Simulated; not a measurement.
# CMo2, BLYP +U: a self-consistent calculation at fixed positions

Program: an electronic-structure code (development build), plane waves with its own PAW datasets. The cell is a known structure type with other elements put in, then strained and with its atoms displaced. It was generated, and needn't be a real material.

## Input

Lengths are in Å, energies in eV and positions fractional. Keys for the starting density, mixing and convergence are left out.

```yaml
crystal:
  lattice:
    - [0.017063, 2.674731, 2.648232]
    - [2.593885, 0.033041, 2.632254]
    - [2.653624, 2.718491, -0.026697]
  atoms:
    - { symbol: C, position: [0.005344, 0.00185, 0.046001] }
    - { symbol: Mo, position: [0.218902, 0.287055, 0.222847], spin: 2.0 }
    - { symbol: Mo, position: [0.772664, 0.818566, 0.697671], spin: 2.0 }
kpoints:
  mp_grid: { grid: [6, 6, 6], shift: [0.5, 0.0, 0.5] }
magnetization:
  spin_polarized: true
  magnetic_field: -48.07
scf:
  occupations: { method: fermi_dirac, width: 0.0105 }
  lower_state_search: full
hamiltonian:
  pseudopotentials: { kind: paw }
  xc: blyp
  hubbard:
    projectors: all-electron-ortho-atomic
    sites: [{ species: Mo, l: d, u_eff: 3.54 }]
basis:
  ecutwfc: 420
```

## Result

- Free energy: -10178.7738 eV per cell, -3392.9246 eV per atom (its zero depends on the PAW datasets)
- Energy extrapolated to zero smearing: -10178.7733 eV per cell
- Valence electrons: 32
- k-points at the start of the run: 108
- Spin: collinear
- Total spin moment of the cell: about -0.1 μB

Electrons near each atom are the smooth valence density's integral over a sphere (radii in Å: C 1.06, Mo 1.40). The spheres may overlap, only waves up to 11 Å⁻¹ are summed, and the values aren't ionic charges. The spin moments are the program's own, from other spheres that don't overlap.

| Atom | Electrons | Spin moment, μB |
|---|---|---|
| C 1 | 4.06 | 0.00 |
| Mo 2 | 13.27 | -0.06 |
| Mo 3 | 13.25 | -0.01 |

Long-wave Fourier components of the smooth valence density, as its integral over the cell times exp(-iG·r), in electrons:

| h k l | d, Å | Re | Im |
|---|---|---|---|
| 0 0 1 | 3.109 | 1.13 | -1.01 |
| 1 1 1 | 3.067 | -0.72 | -0.63 |
| 1 0 0 | 3.042 | 5.15 | -0.02 |
| 0 1 0 | 3.017 | 3.91 | -0.56 |
| 1 0 1 | 2.679 | -11.2 | -4.48 |
| 1 1 0 | 2.653 | -10.4 | 3.86 |
| 0 1 1 | 2.614 | -11.3 | 0.47 |
| 1 1 2 | 1.899 | 8.59 | 0.84 |
| 0 1 -1 | 1.889 | 7.41 | -3.85 |
| 2 1 1 | 1.882 | 8.27 | -0.62 |
| 1 0 -1 | 1.877 | 8.26 | -1.36 |
| 1 2 1 | 1.847 | 7.56 | -3.03 |
| 1 -1 0 | 1.845 | 7.91 | 2.55 |
| 1 0 2 | 1.628 | 0.43 | -0.49 |

This state isn't known to be the ground state.
